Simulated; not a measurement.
# S8Cs, r2SCAN: a self-consistent calculation at fixed positions

Program: an electronic-structure code (development build), plane waves with its own PAW datasets. The system is an isolated atom, molecule or cluster in a periodic box.

## Input

Lengths are in Å, energies in eV and positions fractional. Keys for the starting density, mixing and convergence are left out.

```yaml
crystal:
  lattice:
    - [14.897545, 0.0, 0.0]
    - [0.0, 12.647607, 0.0]
    - [0.0, 0.0, 14.538875]
  atoms:
    - { symbol: S, position: [0.620712693, 0.335358663, 0.328977632] }
    - { symbol: S, position: [0.367679446, 0.402803282, 0.291734014] }
    - { symbol: S, position: [0.59942033, 0.61912749, 0.305952307] }
    - { symbol: Cs, position: [0.480526954, 0.4737277, 0.488791102] }
    - { symbol: S, position: [0.287279767, 0.643780234, 0.535067348] }
    - { symbol: S, position: [0.715289698, 0.465331184, 0.48974828] }
    - { symbol: S, position: [0.284710302, 0.35512093, 0.545297723] }
    - { symbol: S, position: [0.563497999, 0.664641337, 0.635331944] }
    - { symbol: S, position: [0.372540244, 0.466993896, 0.708265986] }
kpoints:
  mp_grid: { grid: [1, 1, 1], shift: [0.0, 0.0, 0.0] }
magnetization:
  spin_polarized: true
scf:
  occupations: { method: fermi_dirac }
hamiltonian:
  pseudopotentials: { kind: paw }
  xc: r2scan
basis:
  ecutwfc: 500
```

## Result

- Free energy: -12914.8394 eV per cell, -1434.9822 eV per atom (its zero depends on the PAW datasets)
- Energy extrapolated to zero smearing: -12914.7357 eV per cell
- Valence electrons: 57
- k-points at the start of the run: 1
- Spin: collinear
- Total spin moment of the cell: about 15.0 μB

Electrons near each atom are the smooth valence density's integral over a sphere (radii in Å: S 1.32, Cs 1.40). The spheres may overlap, only waves up to 11 Å⁻¹ are summed, and the values aren't ionic charges. The spin moments are the program's own, from other spheres that don't overlap.

| Atom | Electrons | Spin moment, μB |
|---|---|---|
| S 1 | 4.74 | 1.63 |
| S 2 | 4.75 | 1.67 |
| S 3 | 4.74 | 1.70 |
| Cs 4 | 6.69 | 0.03 |
| S 5 | 4.74 | 1.72 |
| S 6 | 4.76 | 1.59 |
| S 7 | 4.76 | 1.55 |
| S 8 | 4.75 | 1.67 |
| S 9 | 4.74 | 1.60 |

Long-wave Fourier components of the smooth valence density, as its integral over the cell times exp(-iG·r), in electrons:

| h k l | d, Å | Re | Im |
|---|---|---|---|
| 1 0 0 | 14.898 | -34.3 | -5.47 |
| 0 0 1 | 14.539 | -36.9 | -4.27 |
| 0 1 0 | 12.648 | -41.1 | -3.16 |
| 1 0 1 | 10.405 | 28.1 | 7.60 |
| 1 0 -1 | 10.405 | 12.6 | -0.06 |
| 1 1 0 | 9.642 | 22.1 | 4.53 |
| 1 -1 0 | 9.642 | 28.0 | 3.78 |
| 0 1 1 | 9.542 | 20.7 | 3.94 |
| 0 1 -1 | 9.542 | 32.9 | -1.19 |
| 1 1 1 | 8.035 | -15.7 | -4.74 |
| 1 1 -1 | 8.035 | -14.3 | 2.10 |
| 1 -1 1 | 8.035 | -25.4 | -2.98 |
| 1 -1 -1 | 8.035 | -5.31 | -0.20 |
| 2 0 0 | 7.449 | -2.31 | 0.62 |

This state isn't known to be the ground state.
